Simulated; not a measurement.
# TiLu, a composed functional: a self-consistent calculation at fixed positions

Program: an electronic-structure code (development build), plane waves with its own PAW datasets. The cell is a known structure type with other elements put in, at an estimated volume. It was generated, and needn't be a real material.

## Input

Lengths are in Å, energies in eV and positions fractional. Keys for the starting density, mixing and convergence are left out.

```yaml
crystal:
  lattice:
    - [3.413026, 0.0, 0.0]
    - [0.0, 3.413026, 0.0]
    - [0.0, 0.0, 3.413026]
  atoms:
    - { symbol: Ti, position: [0.5, 0.5, 0.5], spin: 1.0 }
    - { symbol: Lu, position: [0.0, 0.0, 0.0] }
kpoints:
  mp_grid: { grid: [5, 5, 5], shift: [0, 0, 0] }
magnetization:
  spin_polarized: true
scf:
  occupations: { method: fermi_dirac }
hamiltonian:
  pseudopotentials: { kind: paw }
  xc:
    exchange: pbe
    correlation: pbe
    exx: { coeff: 0.374, omega: 0.189 }
basis:
  ecutwfc: 420
```

## Result

- Free energy: -17229.7796 eV per cell, -8614.8898 eV per atom (its zero depends on the PAW datasets)
- Energy extrapolated to zero smearing: -17229.7512 eV per cell
- Valence electrons: 37
- k-points at the start of the run: 10
- Spin: collinear
- Total spin moment of the cell: about -1.6 μB

Electrons near each atom are the smooth valence density's integral over a sphere (radii in Å: Ti 1.40, Lu 1.40). The spheres may overlap, only waves up to 11 Å⁻¹ are summed, and the values aren't ionic charges. The spin moments are the program's own, from other spheres that don't overlap.

| Atom | Electrons | Spin moment, μB |
|---|---|---|
| Ti 1 | 10.82 | -0.84 |
| Lu 2 | 23.14 | -0.23 |

Long-wave Fourier components of the smooth valence density, as its integral over the cell times exp(-iG·r), in electrons:

| h k l | d, Å | Re | Im |
|---|---|---|---|
| 0 0 1 | 3.413 | 10.5 | 0.00 |
| 0 1 0 | 3.413 | 10.5 | 0.00 |
| 1 0 0 | 3.413 | 10.5 | 0.00 |
| 0 1 1 | 2.413 | 20.7 | 0.00 |
| 0 1 -1 | 2.413 | 20.7 | 0.00 |
| 1 0 1 | 2.413 | 20.7 | 0.00 |
| 1 0 -1 | 2.413 | 20.7 | 0.00 |
| 1 1 0 | 2.413 | 20.7 | 0.00 |
| 1 -1 0 | 2.413 | 20.7 | 0.00 |
| 1 1 1 | 1.970 | 7.79 | 0.00 |
| 1 1 -1 | 1.970 | 7.79 | 0.00 |
| 1 -1 1 | 1.970 | 7.79 | 0.00 |
| 1 -1 -1 | 1.970 | 7.79 | 0.00 |
| 0 0 2 | 1.706 | 14.4 | 0.00 |

A later search on this cell and these settings reached a state 106 meV per atom lower, so the state above isn't the ground state.
